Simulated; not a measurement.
# Pb8Cd8Li16, r2SCAN: a self-consistent calculation at fixed positions

Program: an electronic-structure code (development build), plane waves with its own PAW datasets. The cell is strained, with displaced atoms. It was generated, and needn't be a real material.

## Input

Lengths are in Å, energies in eV and positions fractional. Keys for the starting density, mixing and convergence are left out.

```yaml
crystal:
  lattice:
    - [0.028586, 6.799702, 6.852126]
    - [6.903012, 0.074723, 6.80599]
    - [6.92733, 6.777884, 0.050405]
  atoms:
    - { symbol: Pb, position: [0.264, 0.228834, 0.206593] }
    - { symbol: Pb, position: [0.180016, 0.297958, 0.799118] }
    - { symbol: Pb, position: [0.264112, 0.729478, 0.258313] }
    - { symbol: Pb, position: [0.241593, 0.75414, 0.761447] }
    - { symbol: Pb, position: [0.728698, 0.252569, 0.266401] }
    - { symbol: Pb, position: [0.720902, 0.26091, 0.791211] }
    - { symbol: Pb, position: [0.758663, 0.717832, 0.245695] }
    - { symbol: Pb, position: [0.797809, 0.748224, 0.732241] }
    - { symbol: Cd, position: [0.986694, 0.956682, 0.041923] }
    - { symbol: Cd, position: [0.017915, 0.989804, 0.504928] }
    - { symbol: Cd, position: [0.985984, 0.51717, 0.032473] }
    - { symbol: Cd, position: [0.031803, 0.449607, 0.499815] }
    - { symbol: Cd, position: [0.53912, 0.97893, 0.976732] }
    - { symbol: Cd, position: [0.526258, 0.966465, 0.465006] }
    - { symbol: Cd, position: [0.506673, 0.492466, 0.039755] }
    - { symbol: Cd, position: [0.459439, 0.528418, 0.486832] }
    - { symbol: Li, position: [0.133884, 0.149522, 0.099713] }
    - { symbol: Li, position: [0.100546, 0.145729, 0.59181] }
    - { symbol: Li, position: [0.082531, 0.580301, 0.153605] }
    - { symbol: Li, position: [0.160726, 0.629773, 0.628283] }
    - { symbol: Li, position: [0.605763, 0.134222, 0.141525] }
    - { symbol: Li, position: [0.562224, 0.15836, 0.677947] }
    - { symbol: Li, position: [0.587336, 0.643262, 0.122889] }
    - { symbol: Li, position: [0.607239, 0.587245, 0.619451] }
    - { symbol: Li, position: [0.427777, 0.351434, 0.374818] }
    - { symbol: Li, position: [0.374871, 0.339459, 0.861517] }
    - { symbol: Li, position: [0.378956, 0.891335, 0.350808] }
    - { symbol: Li, position: [0.372145, 0.902964, 0.863371] }
    - { symbol: Li, position: [0.896915, 0.352614, 0.329327] }
    - { symbol: Li, position: [0.885568, 0.366817, 0.911345] }
    - { symbol: Li, position: [0.819185, 0.853868, 0.409544] }
    - { symbol: Li, position: [0.930902, 0.872697, 0.841772] }
kpoints:
  mp_grid: { grid: [3, 3, 3], shift: [0.5, 0.5, 0.0] }
magnetization:
  spin_polarized: false
scf:
  occupations: { method: cold, width: 0.2331 }
  lower_state_search: "off"
hamiltonian:
  pseudopotentials: { kind: paw }
  xc: r2scan
basis:
  ecutwfc: 500
```

## Result

- Free energy: -164797.5062 eV per cell, -5149.9221 eV per atom (its zero depends on the PAW datasets)
- Energy extrapolated to zero smearing: -164797.5057 eV per cell
- Valence electrons: 320
- k-points at the start of the run: 14
- Spin: not polarised

Electrons near each atom are the smooth valence density's integral over a sphere (radii in Å: Pb 1.40, Cd 1.40, Li 1.40). The spheres may overlap, only waves up to 11 Å⁻¹ are summed, and the values aren't ionic charges.

| Atom | Electrons |
|---|---|
| Pb 1 | 12.18 |
| Pb 2 | 12.23 |
| Pb 3 | 12.12 |
| Pb 4 | 12.12 |
| Pb 5 | 12.16 |
| Pb 6 | 12.10 |
| Pb 7 | 12.16 |
| Pb 8 | 12.07 |
| Cd 9 | 18.66 |
| Cd 10 | 18.73 |
| Cd 11 | 18.87 |
| Cd 12 | 18.68 |
| Cd 13 | 18.76 |
| Cd 14 | 18.76 |
| Cd 15 | 18.73 |
| Cd 16 | 18.81 |
| Li 17 | 2.94 |
| Li 18 | 2.73 |
| Li 19 | 3.04 |
| Li 20 | 2.95 |
| Li 21 | 2.82 |
| Li 22 | 2.71 |
| Li 23 | 2.90 |
| Li 24 | 2.69 |
| Li 25 | 2.92 |
| Li 26 | 2.91 |
| Li 27 | 2.79 |
| Li 28 | 2.51 |
| Li 29 | 2.87 |
| Li 30 | 2.91 |
| Li 31 | 2.83 |
| Li 32 | 2.90 |

Long-wave Fourier components of the smooth valence density, as its integral over the cell times exp(-iG·r), in electrons:

| h k l | d, Å | Re | Im |
|---|---|---|---|
| 1 1 1 | 7.932 | -12.8 | 6.58 |
| 1 0 0 | 7.888 | 3.40 | 0.13 |
| 0 0 1 | 7.853 | 7.34 | -16.4 |
| 0 1 0 | 7.816 | -7.40 | 8.41 |
| 0 1 1 | 6.901 | -0.97 | -1.14 |
| 1 1 0 | 6.803 | -2.21 | 8.77 |
| 1 0 1 | 6.751 | 3.29 | 18.6 |
| 1 2 1 | 4.846 | -1.14 | 6.57 |
| 1 1 2 | 4.844 | -1.70 | -9.52 |
| 1 0 -1 | 4.843 | -1.24 | 0.45 |
| 2 1 1 | 4.827 | -2.26 | 16.4 |
| 1 -1 0 | 4.807 | -0.63 | 11.6 |
| 0 1 -1 | 4.758 | -2.08 | -8.41 |
| 1 2 2 | 4.162 | 2.26 | -6.80 |

This state isn't known to be the ground state.
